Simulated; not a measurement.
# HoRu5, PBE: a self-consistent calculation at fixed positions

Program: an electronic-structure code (development build), plane waves with its own PAW datasets. The cell is a known structure type with other elements put in, then strained and with its atoms displaced. It was generated, and needn't be a real material.

## Input

Lengths are in Å, energies in eV and positions fractional. Keys for the starting density, mixing and convergence are left out.

```yaml
crystal:
  lattice:
    - [2.595136, 4.406293, -0.030702]
    - [-2.434307, 4.313438, 0.091225]
    - [-0.101883, 0.029199, 4.230931]
  atoms:
    - { symbol: Ho, position: [0.993562, 0.999363, 0.995296] }
    - { symbol: Ru, position: [0.497441, 0.498989, 0.495073] }
    - { symbol: Ru, position: [0.483065, 0.008568, 0.509452] }
    - { symbol: Ru, position: [0.979738, 0.508487, 0.484269] }
    - { symbol: Ru, position: [0.31895, 0.341788, 0.990175] }
    - { symbol: Ru, position: [0.658465, 0.670691, 0.998388] }
kpoints:
  mp_grid: { grid: [4, 4, 4], shift: [0.5, 0.5, 0.0] }
magnetization:
  spin_polarized: false
scf:
  occupations: { method: fermi_dirac }
  lower_state_search: "off"
hamiltonian:
  pseudopotentials: { kind: paw }
  xc: pbe
basis:
  ecutwfc: 420
```

## Result

- Free energy: -40708.8359 eV per cell, -6784.8060 eV per atom (its zero depends on the PAW datasets)
- Energy extrapolated to zero smearing: -40708.4406 eV per cell
- Valence electrons: 101
- k-points at the start of the run: 32
- Spin: not polarised

Electrons near each atom are the smooth valence density's integral over a sphere (radii in Å: Ho 1.40, Ru 1.40). The spheres may overlap, only waves up to 11 Å⁻¹ are summed, and the values aren't ionic charges.

| Atom | Electrons |
|---|---|
| Ho 1 | 19.12 |
| Ru 2 | 15.62 |
| Ru 3 | 15.66 |
| Ru 4 | 15.61 |
| Ru 5 | 15.49 |
| Ru 6 | 15.54 |

Long-wave Fourier components of the smooth valence density, as its integral over the cell times exp(-iG·r), in electrons:

| h k l | d, Å | Re | Im |
|---|---|---|---|
| 1 0 0 | 4.424 | -7.82 | -0.12 |
| 1 1 0 | 4.357 | -8.25 | -0.95 |
| 0 1 0 | 4.283 | -8.38 | 0.48 |
| 0 0 1 | 4.227 | 4.25 | 0.51 |
| 1 0 -1 | 3.111 | 13.6 | 1.00 |
| 0 1 1 | 3.085 | 14.0 | 2.44 |
| 1 1 1 | 3.057 | 13.0 | 1.42 |
| 1 1 -1 | 3.011 | 13.8 | 1.17 |
| 1 0 1 | 3.004 | 14.5 | -1.28 |
| 0 1 -1 | 2.937 | 12.6 | -1.30 |
| 2 1 0 | 2.556 | 20.0 | 2.01 |
| 1 -1 0 | 2.511 | 19.8 | -0.47 |
| 1 2 0 | 2.475 | 19.4 | 0.41 |
| 2 0 0 | 2.212 | 23.1 | 3.18 |

This state isn't known to be the ground state.
